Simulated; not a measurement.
# Li, PBE: a self-consistent calculation at fixed positions

Program: an electronic-structure code (development build), plane waves with its own PAW datasets. The cell is a known structure type with other elements put in, at an estimated volume. It was generated, and needn't be a real material.

## Input

Lengths are in Å, energies in eV and positions fractional. Keys for the starting density, mixing and convergence are left out.

```yaml
crystal:
  lattice:
    - [-1.511251, 1.511251, 1.511251]
    - [1.511251, -1.511251, 1.511251]
    - [1.511251, 1.511251, -1.511251]
  atoms:
    - { symbol: Li, position: [0.0, 0.0, 0.0] }
kpoints:
  mp_grid: { grid: [8, 8, 8], shift: [0.0, 0.0, 0.0] }
magnetization:
  spin_polarized: false
scf:
  occupations: { method: methfessel_paxton, width: 0.142 }
  lower_state_search: "off"
hamiltonian:
  pseudopotentials: { kind: paw }
  xc: pbe
basis:
  ecutwfc: 420
```

## Result

- Free energy: -204.5179 eV per cell, -204.5179 eV per atom (its zero depends on the PAW datasets)
- Energy extrapolated to zero smearing: -204.5167 eV per cell
- Valence electrons: 3
- k-points at the start of the run: 29
- Spin: not polarised

Electrons near each atom are the smooth valence density's integral over a sphere (radii in Å: Li 1.40). The spheres may overlap, only waves up to 11 Å⁻¹ are summed, and the values aren't ionic charges.

| Atom | Electrons |
|---|---|
| Li 1 | 2.78 |

Long-wave Fourier components of the smooth valence density, as its integral over the cell times exp(-iG·r), in electrons:

| h k l | d, Å | Re | Im |
|---|---|---|---|
| 0 0 1 | 2.137 | 1.53 | 0.00 |
| 0 1 0 | 2.137 | 1.53 | 0.00 |
| 0 1 -1 | 2.137 | 1.53 | 0.00 |
| 1 0 0 | 2.137 | 1.53 | 0.00 |
| 1 0 -1 | 2.137 | 1.53 | 0.00 |
| 1 -1 0 | 2.137 | 1.53 | 0.00 |
| 1 1 -1 | 1.511 | 1.25 | 0.00 |
| 1 -1 1 | 1.511 | 1.25 | 0.00 |
| 1 -1 -1 | 1.511 | 1.25 | 0.00 |
| 0 1 1 | 1.234 | 1.00 | 0.00 |
| 0 1 -2 | 1.234 | 1.00 | 0.00 |
| 0 2 -1 | 1.234 | 1.00 | 0.00 |
| 1 0 1 | 1.234 | 1.00 | 0.00 |
| 1 0 -2 | 1.234 | 1.00 | 0.00 |

This state isn't known to be the ground state.
